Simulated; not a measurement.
# Ho2P2, PBE +U: a self-consistent calculation at fixed positions

Program: an electronic-structure code (development build), plane waves with its own PAW datasets. The cell is a known structure type with other elements put in, at an estimated volume. It was generated, and needn't be a real material.

## Input

Lengths are in Å, energies in eV and positions fractional. Keys for the starting density, mixing and convergence are left out.

```yaml
crystal:
  lattice:
    - [5.65288461, 2.82644231, 2.82644231]
    - [2.82644231, 5.65288461, 2.82644231]
    - [2.82644231, 2.82644231, 5.65288461]
  atoms:
    - { symbol: Ho, position: [0.0, 0.0, 0.0], spin: 4.0 }
    - { symbol: Ho, position: [0.5, 0.5, 0.5], spin: 4.0 }
    - { symbol: P, position: [0.25, 0.25, 0.25] }
    - { symbol: P, position: [0.75, 0.75, 0.75] }
kpoints:
  mp_grid: { grid: [5, 5, 5], shift: [0.5, 0.5, 0.5] }
magnetization:
  spin_polarized: true
scf:
  occupations: { method: fermi_dirac }
hamiltonian:
  pseudopotentials: { kind: paw }
  xc: pbe
  hubbard:
    projectors: all-electron-ortho-atomic
    sites: [{ species: Ho, l: f, u_eff: 6.42 }]
basis:
  ecutwfc: 420
```

## Result

- Free energy: -24155.0815 eV per cell, -6038.7704 eV per atom (its zero depends on the PAW datasets)
- Energy extrapolated to zero smearing: -24155.0722 eV per cell
- Valence electrons: 52
- k-points at the start of the run: 63 (the crystal's symmetry wasn't imposed)
- Spin: collinear
- Total spin moment of the cell: about 8.0 μB

Electrons near each atom are the smooth valence density's integral over a sphere (radii in Å: Ho 1.40, P 1.39). The spheres may overlap, only waves up to 11 Å⁻¹ are summed, and the values aren't ionic charges. The spin moments are the program's own, from other spheres that don't overlap.

| Atom | Electrons | Spin moment, μB |
|---|---|---|
| Ho 1 | 18.75 | 4.01 |
| Ho 2 | 18.75 | 4.01 |
| P 3 | 4.64 | -0.04 |
| P 4 | 4.64 | -0.04 |

Long-wave Fourier components of the smooth valence density, as its integral over the cell times exp(-iG·r), in electrons:

| h k l | d, Å | Re | Im |
|---|---|---|---|
| 2 2 2 | 3.264 | 23.9 | 0.00 |
| 1 1 0 | 3.264 | 23.9 | 0.00 |
| 1 0 1 | 3.264 | 23.9 | 0.00 |
| 0 1 1 | 3.264 | 23.9 | 0.00 |
| 1 1 2 | 2.826 | 28.8 | 0.00 |
| 1 2 1 | 2.826 | 28.8 | 0.00 |
| 2 1 1 | 2.826 | 28.8 | 0.00 |
| 3 2 3 | 1.999 | 19.0 | 0.00 |
| 3 3 2 | 1.999 | 19.0 | 0.00 |
| 2 3 3 | 1.999 | 19.0 | 0.00 |
| 0 1 -1 | 1.999 | 19.0 | 0.00 |
| 1 0 -1 | 1.999 | 19.0 | 0.00 |
| 1 -1 0 | 1.999 | 19.0 | 0.00 |
| 3 3 4 | 1.704 | 15.0 | 0.00 |

This state isn't known to be the ground state. An open f shell has many self-consistent states, and a run often ends in a higher one.
